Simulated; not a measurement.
# TiCd2P2S8, r2SCAN: a self-consistent calculation at fixed positions

Program: an electronic-structure code (development build), plane waves with its own PAW datasets. The cell is a known structure type with other elements put in, at an estimated volume. It was generated, and needn't be a real material.

## Input

Lengths are in Å, energies in eV and positions fractional. Keys for the starting density, mixing and convergence are left out.

```yaml
crystal:
  lattice:
    - [5.72930122, 0.0, 0.0]
    - [2.28715932, 6.2580752, 0.0]
    - [0.51374077, 2.12948401, 7.72133833]
  atoms:
    - { symbol: Ti, position: [0.0, 0.0, 0.0] }
    - { symbol: Cd, position: [0.2932, 0.28014, 0.31066] }
    - { symbol: Cd, position: [0.7068, 0.71986, 0.68934] }
    - { symbol: P, position: [0.37203, 0.3199, 0.78682] }
    - { symbol: P, position: [0.62797, 0.6801, 0.21318] }
    - { symbol: S, position: [0.798, 0.3928, 0.3243] }
    - { symbol: S, position: [0.202, 0.6072, 0.6757] }
    - { symbol: S, position: [0.311, 0.6921, 0.1636] }
    - { symbol: S, position: [0.689, 0.3079, 0.8364] }
    - { symbol: S, position: [0.2297, 0.2256, 0.9932] }
    - { symbol: S, position: [0.7703, 0.7744, 0.0068] }
    - { symbol: S, position: [0.3801, 0.1346, 0.6523] }
    - { symbol: S, position: [0.6199, 0.8654, 0.3477] }
kpoints:
  mp_grid: { grid: [4, 3, 3], shift: [0.0, 0.5, 0.5] }
magnetization:
  spin_polarized: false
scf:
  occupations: { method: gaussian, width: 0.1295 }
  lower_state_search: "off"
hamiltonian:
  pseudopotentials: { kind: paw }
  xc: r2scan
basis:
  ecutwfc: 500
```

## Result

- Free energy: -27805.9300 eV per cell, -2138.9177 eV per atom (its zero depends on the PAW datasets)
- Energy extrapolated to zero smearing: -27805.9044 eV per cell
- Valence electrons: 110
- k-points at the start of the run: 19
- Spin: not polarised

Electrons near each atom are the smooth valence density's integral over a sphere (radii in Å: Ti 1.40, Cd 1.40, P 1.39, S 1.32). The spheres may overlap, only waves up to 11 Å⁻¹ are summed, and the values aren't ionic charges.

| Atom | Electrons |
|---|---|
| Ti 1 | 11.13 |
| Cd 2 | 18.56 |
| Cd 3 | 18.56 |
| P 4 | 7.16 |
| P 5 | 7.16 |
| S 6 | 5.76 |
| S 7 | 5.76 |
| S 8 | 5.84 |
| S 9 | 5.84 |
| S 10 | 5.89 |
| S 11 | 5.89 |
| S 12 | 5.77 |
| S 13 | 5.77 |

Long-wave Fourier components of the smooth valence density, as its integral over the cell times exp(-iG·r), in electrons:

| h k l | d, Å | Re | Im |
|---|---|---|---|
| 0 0 1 | 7.721 | 4.22 | 0.00 |
| 0 1 0 | 6.033 | -2.92 | 0.00 |
| 0 1 1 | 5.519 | -5.69 | 0.00 |
| 1 0 0 | 5.378 | -10.5 | 0.00 |
| 1 1 0 | 4.931 | -28.2 | 0.00 |
| 1 1 1 | 4.562 | 19.6 | 0.00 |
| 1 0 -1 | 4.481 | 32.8 | 0.00 |
| 1 0 1 | 4.348 | -6.15 | 0.00 |
| 0 1 -1 | 4.239 | 27.2 | 0.00 |
| 0 0 2 | 3.861 | -21.1 | 0.00 |
| 1 1 -1 | 3.841 | 16.7 | 0.00 |
| 0 1 2 | 3.734 | 45.8 | 0.00 |
| 1 -1 0 | 3.472 | 37.8 | 0.00 |
| 1 -1 -1 | 3.395 | -0.22 | 0.00 |

This state isn't known to be the ground state.
